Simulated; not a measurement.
# TePr, r2SCAN: a self-consistent calculation at fixed positions

Program: an electronic-structure code (development build), plane waves with its own PAW datasets. The cell is a known structure type with other elements put in, at an estimated volume. It was generated, and needn't be a real material.

## Input

Lengths are in Å, energies in eV and positions fractional. Keys for the starting density, mixing and convergence are left out.

```yaml
crystal:
  lattice:
    - [0.0, 3.186711, 3.186711]
    - [3.186711, 0.0, 3.186711]
    - [3.186711, 3.186711, 0.0]
  atoms:
    - { symbol: Te, position: [0.5, 0.5, 0.5] }
    - { symbol: Pr, position: [0.0, 0.0, 0.0] }
kpoints:
  mp_grid: { grid: [5, 5, 5], shift: [0.0, 0.0, 0.0] }
magnetization:
  spin_polarized: false
scf:
  occupations: { method: fermi_dirac, width: 0.1455 }
  lower_state_search: standard
hamiltonian:
  pseudopotentials: { kind: paw }
  xc: r2scan
basis:
  ecutwfc: 500
```

## Result

- Free energy: -13945.7899 eV per cell, -6972.8949 eV per atom (its zero depends on the PAW datasets)
- Energy extrapolated to zero smearing: -13945.4911 eV per cell
- Valence electrons: 29
- k-points at the start of the run: 63 (the crystal's symmetry wasn't imposed)
- Spin: not polarised

Electrons near each atom are the smooth valence density's integral over a sphere (radii in Å: Te 1.40, Pr 1.40). The spheres may overlap, only waves up to 11 Å⁻¹ are summed, and the values aren't ionic charges.

| Atom | Electrons |
|---|---|
| Te 1 | 14.29 |
| Pr 2 | 10.40 |

Long-wave Fourier components of the smooth valence density, as its integral over the cell times exp(-iG·r), in electrons:

| h k l | d, Å | Re | Im |
|---|---|---|---|
| 0 0 1 | 3.680 | -3.90 | 0.00 |
| 0 1 0 | 3.680 | -3.89 | 0.00 |
| 1 0 0 | 3.680 | -3.90 | 0.00 |
| 1 1 1 | 3.680 | -3.90 | 0.00 |
| 0 1 1 | 3.187 | 16.0 | 0.00 |
| 1 0 1 | 3.187 | 16.0 | 0.00 |
| 1 1 0 | 3.187 | 16.0 | 0.00 |
| 0 1 -1 | 2.253 | 10.3 | 0.00 |
| 1 0 -1 | 2.253 | 10.3 | 0.00 |
| 1 1 2 | 2.253 | 10.3 | 0.00 |
| 1 2 1 | 2.253 | 10.3 | 0.00 |
| 1 -1 0 | 2.253 | 10.3 | 0.00 |
| 2 1 1 | 2.253 | 10.3 | 0.00 |
| 1 1 -1 | 1.922 | -3.38 | 0.00 |

This state isn't known to be the ground state.
